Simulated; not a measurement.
# NiKTb2O5, PBE +U: a self-consistent calculation at fixed positions

Program: an electronic-structure code (development build), plane waves with its own PAW datasets. The cell is a known structure type with other elements put in, then strained and with its atoms displaced. It was generated, and needn't be a real material.

## Input

Lengths are in Å, energies in eV and positions fractional. Keys for the starting density, mixing and convergence are left out.

```yaml
crystal:
  lattice:
    - [-0.114138, 6.118598, -0.061526]
    - [3.891958, -0.074446, 0.015675]
    - [1.865278, 3.082579, -5.716632]
  atoms:
    - { symbol: Ni, position: [0.501704, 0.494585, 0.004487], spin: 2.0 }
    - { symbol: K, position: [0.994744, 0.990351, 0.994575] }
    - { symbol: Tb, position: [0.700854, 0.200357, 0.592179], spin: 6.0 }
    - { symbol: Tb, position: [0.300913, 0.776225, 0.407232], spin: 6.0 }
    - { symbol: O, position: [0.086486, 0.330252, 0.360108] }
    - { symbol: O, position: [0.5576, 0.325162, 0.357444] }
    - { symbol: O, position: [0.912609, 0.662481, 0.653897] }
    - { symbol: O, position: [0.437591, 0.666341, 0.655303] }
    - { symbol: O, position: [0.491973, 0.007672, 0.99396] }
kpoints:
  mp_grid: { grid: [4, 5, 3], shift: [0.0, 0.0, 0.0] }
magnetization:
  spin_polarized: true
  magnetic_field: 2.3
scf:
  occupations: { method: fermi_dirac }
hamiltonian:
  pseudopotentials: { kind: paw }
  xc: pbe
  hubbard:
    projectors: all-electron-ortho-atomic
    sites:
      - { species: Ni, l: d, u_eff: 6.4 }
      - { species: Tb, l: f, u_eff: 4.52 }
basis:
  ecutwfc: 420
```

## Result

- Free energy: -30106.5229 eV per cell, -3345.1692 eV per atom (its zero depends on the PAW datasets)
- Energy extrapolated to zero smearing: -30106.4635 eV per cell
- Valence electrons: 95
- k-points at the start of the run: 31
- Spin: collinear
- Total spin moment of the cell: about 14.8 μB

Electrons near each atom are the smooth valence density's integral over a sphere (radii in Å: Ni 1.38, K 1.40, Tb 1.40, O 0.95). The spheres may overlap, only waves up to 11 Å⁻¹ are summed, and the values aren't ionic charges. The spin moments are the program's own, from other spheres that don't overlap.

| Atom | Electrons | Spin moment, μB |
|---|---|---|
| Ni 1 | 17.31 | 1.64 |
| K 2 | 7.82 | 0.00 |
| Tb 3 | 16.96 | 6.03 |
| Tb 4 | 16.91 | 5.99 |
| O 5 | 5.65 | 0.15 |
| O 6 | 5.65 | 0.13 |
| O 7 | 5.63 | 0.17 |
| O 8 | 5.63 | 0.15 |
| O 9 | 5.74 | 0.03 |

Long-wave Fourier components of the smooth valence density, as its integral over the cell times exp(-iG·r), in electrons:

| h k l | d, Å | Re | Im |
|---|---|---|---|
| 0 0 1 | 5.693 | -11.0 | 0.54 |
| 1 0 1 | 5.433 | -23.7 | 0.84 |
| 1 0 0 | 5.341 | -25.0 | 0.03 |
| 0 1 0 | 3.689 | -7.33 | -0.16 |
| 0 1 1 | 3.672 | -2.99 | 1.23 |
| 1 -1 0 | 3.339 | -8.69 | 0.68 |
| 1 0 2 | 3.254 | 6.91 | 0.68 |
| 1 1 1 | 3.227 | -7.84 | -1.29 |
| 1 0 -1 | 3.195 | 7.09 | -0.35 |
| 2 0 1 | 3.057 | 28.2 | 0.69 |
| 1 -1 1 | 2.903 | 32.4 | -3.10 |
| 1 -1 -1 | 2.858 | 30.2 | -2.20 |
| 0 0 2 | 2.846 | 26.0 | 0.40 |
| 1 1 2 | 2.813 | 29.9 | 1.17 |

A later search on this cell and these settings reached a lower state, so the state above isn't the ground state. An open f shell has many self-consistent states, and a run often ends in a higher one.
